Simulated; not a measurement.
# BrGeS4Li2, PBE: a self-consistent calculation at fixed positions

Program: an electronic-structure code (development build), plane waves with its own PAW datasets. The cell is a known structure type with other elements put in, then strained and with its atoms displaced. It was generated, and needn't be a real material.

## Input

Lengths are in Å, energies in eV and positions fractional. Keys for the starting density, mixing and convergence are left out.

```yaml
crystal:
  lattice:
    - [-3.339683, 3.353144, 3.936375]
    - [3.347553, -3.273176, 3.875777]
    - [3.30774, 3.241233, -3.869163]
  atoms:
    - { symbol: Br, position: [0.04527, 0.024253, 0.02199] }
    - { symbol: Ge, position: [0.488669, 0.516752, 0.019776] }
    - { symbol: S, position: [0.458043, 0.500842, 0.638577] }
    - { symbol: S, position: [0.549882, 0.207239, 0.02238] }
    - { symbol: S, position: [0.847329, 0.846343, 0.331654] }
    - { symbol: S, position: [0.092072, 0.495105, 0.985609] }
    - { symbol: Li, position: [0.766707, 0.249618, 0.525826] }
    - { symbol: Li, position: [0.204163, 0.71023, 0.42623] }
kpoints:
  mp_grid: { grid: [4, 4, 4], shift: [0.0, 0.0, 0.0] }
magnetization:
  spin_polarized: false
scf:
  occupations: { method: fermi_dirac }
  lower_state_search: "off"
hamiltonian:
  pseudopotentials: { kind: paw }
  xc: pbe
basis:
  ecutwfc: 420
```

## Result

- Free energy: -11097.6599 eV per cell, -1387.2075 eV per atom (its zero depends on the PAW datasets)
- Energy extrapolated to zero smearing: -11097.5704 eV per cell
- Valence electrons: 51
- k-points at the start of the run: 36
- Spin: not polarised

Electrons near each atom are the smooth valence density's integral over a sphere (radii in Å: Br 1.40, Ge 1.40, S 1.32, Li 1.40). The spheres may overlap, only waves up to 11 Å⁻¹ are summed, and the values aren't ionic charges.

| Atom | Electrons |
|---|---|
| Br 1 | 5.79 |
| Ge 2 | 13.82 |
| S 3 | 5.26 |
| S 4 | 5.47 |
| S 5 | 5.37 |
| S 6 | 5.26 |
| Li 7 | 2.77 |
| Li 8 | 2.94 |

Long-wave Fourier components of the smooth valence density, as its integral over the cell times exp(-iG·r), in electrons:

| h k l | d, Å | Re | Im |
|---|---|---|---|
| 1 0 0 | 5.090 | -8.34 | -0.71 |
| 0 1 0 | 5.071 | -12.7 | -0.38 |
| 1 0 -1 | 5.060 | -9.61 | -0.52 |
| 0 1 -1 | 4.988 | -11.9 | -0.33 |
| 1 -1 0 | 4.707 | 14.3 | 1.51 |
| 0 0 1 | 4.661 | 15.7 | -3.38 |
| 1 1 -1 | 3.905 | 3.17 | -0.79 |
| 1 -1 -1 | 3.328 | 10.2 | 1.30 |
| 1 -1 1 | 3.297 | 8.03 | -1.66 |
| 2 0 -1 | 3.025 | 16.7 | -7.04 |
| 1 1 0 | 3.017 | 15.2 | 6.54 |
| 0 2 -1 | 2.986 | 13.2 | -6.59 |
| 1 1 -2 | 2.970 | 14.5 | 7.41 |
| 2 -1 -1 | 2.793 | -7.47 | 2.40 |

This state isn't known to be the ground state.
